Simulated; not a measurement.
# Ag4Gd2, a composed functional: a self-consistent calculation at fixed positions

Program: an electronic-structure code (development build), plane waves with its own PAW datasets. The cell is strained, with displaced atoms. It was generated, and needn't be a real material.

## Input

Lengths are in Å, energies in eV and positions fractional. Keys for the starting density, mixing and convergence are left out.

```yaml
crystal:
  lattice:
    - [-1.870736, 1.87653, 4.736635]
    - [3.704134, 0.042518, -0.031961]
    - [0.085037, 7.434977, 0.062508]
  atoms:
    - { symbol: Ag, position: [0.63676, 0.315168, 0.847322], spin: 0.0 }
    - { symbol: Ag, position: [0.694328, 0.384866, 0.335484], spin: 0.0 }
    - { symbol: Ag, position: [0.352789, 0.653496, 0.660997], spin: 0.0 }
    - { symbol: Ag, position: [0.34176, 0.665006, 0.112366], spin: 0.0 }
    - { symbol: Gd, position: [0.005285, 0.986771, 0.04098], spin: 7.0 }
    - { symbol: Gd, position: [0.980773, 0.010117, 0.483865], spin: 7.0 }
kpoints:
  mp_grid: { grid: [2, 3, 2], shift: [0, 0, 0] }
magnetization:
  spin_polarized: true
scf:
  occupations: { method: fermi_dirac }
hamiltonian:
  pseudopotentials: { kind: paw }
  xc:
    exchange: hjs_pbesol
    correlation: pbesol
    exx: { coeff: 0.192, omega: 0.249 }
basis:
  ecutwfc: 420
```

## Result

The hybrid ran on the mesh above. Its free energy and density were then corrected to a 4×5×3 mesh, by adding the change that a PBEsol run showed between the two meshes.

- Free energy: -48658.2180 eV per cell, -8109.7030 eV per atom (its zero depends on the PAW datasets)
- Valence electrons: 112
- k-points at the start of the run: 8
- Spin: collinear
- Total spin moment of the cell: about 14.7 μB

Electrons near each atom are the smooth valence density's integral over a sphere (radii in Å: Ag 1.40, Gd 1.40). The spheres may overlap, only waves up to 11 Å⁻¹ are summed, and the values aren't ionic charges. The spin moments are the program's own, from other spheres that don't overlap.

| Atom | Electrons | Spin moment, μB |
|---|---|---|
| Ag 1 | 18.14 | 0.01 |
| Ag 2 | 18.25 | 0.02 |
| Ag 3 | 18.06 | 0.02 |
| Ag 4 | 18.28 | 0.01 |
| Gd 5 | 15.82 | 7.08 |
| Gd 6 | 15.69 | 7.12 |

Long-wave Fourier components of the smooth valence density, as its integral over the cell times exp(-iG·r), in electrons:

| h k l | d, Å | Re | Im |
|---|---|---|---|
| 0 0 1 | 6.873 | 4.68 | -2.84 |
| 1 0 1 | 4.834 | 0.18 | -17.7 |
| 1 0 0 | 4.704 | -6.50 | 2.16 |
| 1 0 2 | 3.477 | -14.3 | -6.89 |
| 1 -1 0 | 3.466 | 1.22 | 0.98 |
| 0 0 2 | 3.437 | 6.07 | -4.30 |
| 0 1 0 | 3.425 | -7.87 | 1.66 |
| 1 0 -1 | 3.335 | -8.59 | 4.17 |
| 0 1 1 | 3.289 | 1.42 | 0.22 |
| 1 -1 1 | 3.248 | -7.26 | -5.63 |
| 1 -1 -1 | 2.962 | 0.57 | 2.50 |
| 0 1 -1 | 2.882 | -0.13 | 3.28 |
| 0 1 2 | 2.654 | 59.6 | 1.83 |
| 1 -1 2 | 2.593 | 58.0 | 3.32 |

This state isn't known to be the ground state.
